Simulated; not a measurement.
# CdMgC2O6, r2SCAN: a self-consistent calculation at fixed positions

Program: an electronic-structure code (development build), plane waves with its own PAW datasets. The cell is strained, with displaced atoms. It was generated, and needn't be a real material.

## Input

Lengths are in Å, energies in eV and positions fractional. Keys for the starting density, mixing and convergence are left out.

```yaml
crystal:
  lattice:
    - [2.367342, 4.091948, 0.001564]
    - [-2.384509, 4.10186, 0.008606]
    - [-0.001963, -2.724861, 5.175777]
  atoms:
    - { symbol: Cd, position: [0.984878, 0.033787, 0.009287] }
    - { symbol: Mg, position: [0.515647, 0.512405, 0.507487] }
    - { symbol: C, position: [0.223911, 0.244242, 0.718003] }
    - { symbol: C, position: [0.744286, 0.779857, 0.26861] }
    - { symbol: O, position: [0.746073, 0.75762, 0.84627] }
    - { symbol: O, position: [0.317316, 0.760496, 0.851122] }
    - { symbol: O, position: [0.754418, 0.309706, 0.828951] }
    - { symbol: O, position: [0.228906, 0.232473, 0.179437] }
    - { symbol: O, position: [0.704438, 0.22785, 0.17123] }
    - { symbol: O, position: [0.225631, 0.694774, 0.166186] }
kpoints:
  mp_grid: { grid: [5, 5, 4], shift: [0.5, 0.0, 0.0] }
magnetization:
  spin_polarized: false
scf:
  occupations: { method: fermi_dirac }
  lower_state_search: "off"
hamiltonian:
  pseudopotentials: { kind: paw }
  xc: r2scan
basis:
  ecutwfc: 500
```

## Result

- Free energy: -14069.5344 eV per cell, -1406.9534 eV per atom (its zero depends on the PAW datasets)
- Energy extrapolated to zero smearing: -14069.4592 eV per cell
- Valence electrons: 74
- k-points at the start of the run: 51
- Spin: not polarised

Electrons near each atom are the smooth valence density's integral over a sphere (radii in Å: Cd 1.40, Mg 1.40, C 1.06, O 0.95). The spheres may overlap, only waves up to 11 Å⁻¹ are summed, and the values aren't ionic charges.

| Atom | Electrons |
|---|---|
| Cd 1 | 23.08 |
| Mg 2 | 9.28 |
| C 3 | 2.80 |
| C 4 | 2.79 |
| O 5 | 5.60 |
| O 6 | 5.63 |
| O 7 | 5.81 |
| O 8 | 5.88 |
| O 9 | 5.90 |
| O 10 | 5.63 |

Long-wave Fourier components of the smooth valence density, as its integral over the cell times exp(-iG·r), in electrons:

| h k l | d, Å | Re | Im |
|---|---|---|---|
| 0 0 1 | 5.179 | 24.0 | -1.42 |
| 0 1 0 | 3.984 | 6.04 | -2.63 |
| 1 0 0 | 3.966 | 5.77 | 2.57 |
| 1 1 -1 | 3.959 | 5.37 | -0.51 |
| 0 1 -1 | 3.633 | 25.0 | 0.24 |
| 1 0 -1 | 3.630 | 25.2 | 3.34 |
| 1 1 0 | 3.627 | 25.2 | -4.07 |
| 0 1 1 | 2.831 | 14.3 | -3.82 |
| 1 0 1 | 2.819 | 13.8 | -1.28 |
| 1 1 -2 | 2.815 | 14.2 | -0.24 |
| 0 0 2 | 2.590 | 3.64 | -1.34 |
| 1 0 -2 | 2.479 | 12.4 | 3.66 |
| 1 1 1 | 2.479 | 14.0 | -0.78 |
| 0 1 -2 | 2.476 | 13.4 | 1.27 |

This state isn't known to be the ground state.
